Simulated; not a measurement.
# O2Cd2Br6, PBE: a self-consistent calculation at fixed positions

Program: an electronic-structure code (development build), plane waves with its own PAW datasets. The cell is a known structure type with other elements put in, then strained and with its atoms displaced. It was generated, and needn't be a real material.

## Input

Lengths are in Å, energies in eV and positions fractional. Keys for the starting density, mixing and convergence are left out.

```yaml
crystal:
  lattice:
    - [-0.020824, 3.871802, -0.055545]
    - [8.417676, -1.981387, 0.210797]
    - [3.54088, 0.102509, -8.594174]
  atoms:
    - { symbol: O, position: [0.706813, 0.440055, 0.566019] }
    - { symbol: O, position: [0.263377, 0.564146, 0.410471] }
    - { symbol: Cd, position: [0.194657, 0.36562, 0.718592] }
    - { symbol: Cd, position: [0.847124, 0.608024, 0.293372] }
    - { symbol: Br, position: [0.333953, 0.679229, 0.74326] }
    - { symbol: Br, position: [0.678573, 0.344561, 0.223808] }
    - { symbol: Br, position: [0.637517, 0.21951, 0.942237] }
    - { symbol: Br, position: [0.411455, 0.757926, 0.084238] }
    - { symbol: Br, position: [0.096289, 0.083004, 0.660462] }
    - { symbol: Br, position: [0.960232, 0.911169, 0.344924] }
kpoints:
  mp_grid: { grid: [5, 3, 2], shift: [0.5, 0.0, 0.5] }
magnetization:
  spin_polarized: false
scf:
  occupations: { method: fermi_dirac }
  lower_state_search: "off"
hamiltonian:
  pseudopotentials: { kind: paw }
  xc: pbe
basis:
  ecutwfc: 420
```

## Result

- Free energy: -34336.3087 eV per cell, -3433.6309 eV per atom (its zero depends on the PAW datasets)
- Energy extrapolated to zero smearing: -34335.9994 eV per cell
- Valence electrons: 94
- k-points at the start of the run: 15
- Spin: not polarised

Electrons near each atom are the smooth valence density's integral over a sphere (radii in Å: O 0.95, Cd 1.40, Br 1.40). The spheres may overlap, only waves up to 11 Å⁻¹ are summed, and the values aren't ionic charges.

| Atom | Electrons |
|---|---|
| O 1 | 5.32 |
| O 2 | 5.37 |
| Cd 3 | 18.62 |
| Cd 4 | 18.87 |
| Br 5 | 5.83 |
| Br 6 | 5.90 |
| Br 7 | 5.92 |
| Br 8 | 5.93 |
| Br 9 | 5.86 |
| Br 10 | 5.82 |

Long-wave Fourier components of the smooth valence density, as its integral over the cell times exp(-iG·r), in electrons:

| h k l | d, Å | Re | Im |
|---|---|---|---|
| 0 0 1 | 8.667 | -13.9 | -1.17 |
| 0 1 0 | 7.842 | -31.5 | -1.33 |
| 0 1 1 | 7.264 | 37.3 | 1.69 |
| 0 1 -1 | 4.988 | -13.9 | -4.92 |
| 0 1 2 | 4.552 | 6.15 | -1.22 |
| 0 0 2 | 4.333 | -29.7 | 0.35 |
| 0 2 1 | 4.184 | -35.8 | -5.11 |
| 0 2 0 | 3.921 | 0.45 | -0.34 |
| 1 -1 0 | 3.776 | 4.04 | -2.36 |
| 1 0 0 | 3.740 | 9.62 | -2.20 |
| 0 2 2 | 3.632 | 15.4 | 2.50 |
| 1 0 1 | 3.585 | 17.4 | -1.98 |
| 1 -1 -1 | 3.539 | 18.4 | -3.43 |
| 1 -1 1 | 3.389 | -34.4 | 9.13 |

This state isn't known to be the ground state.
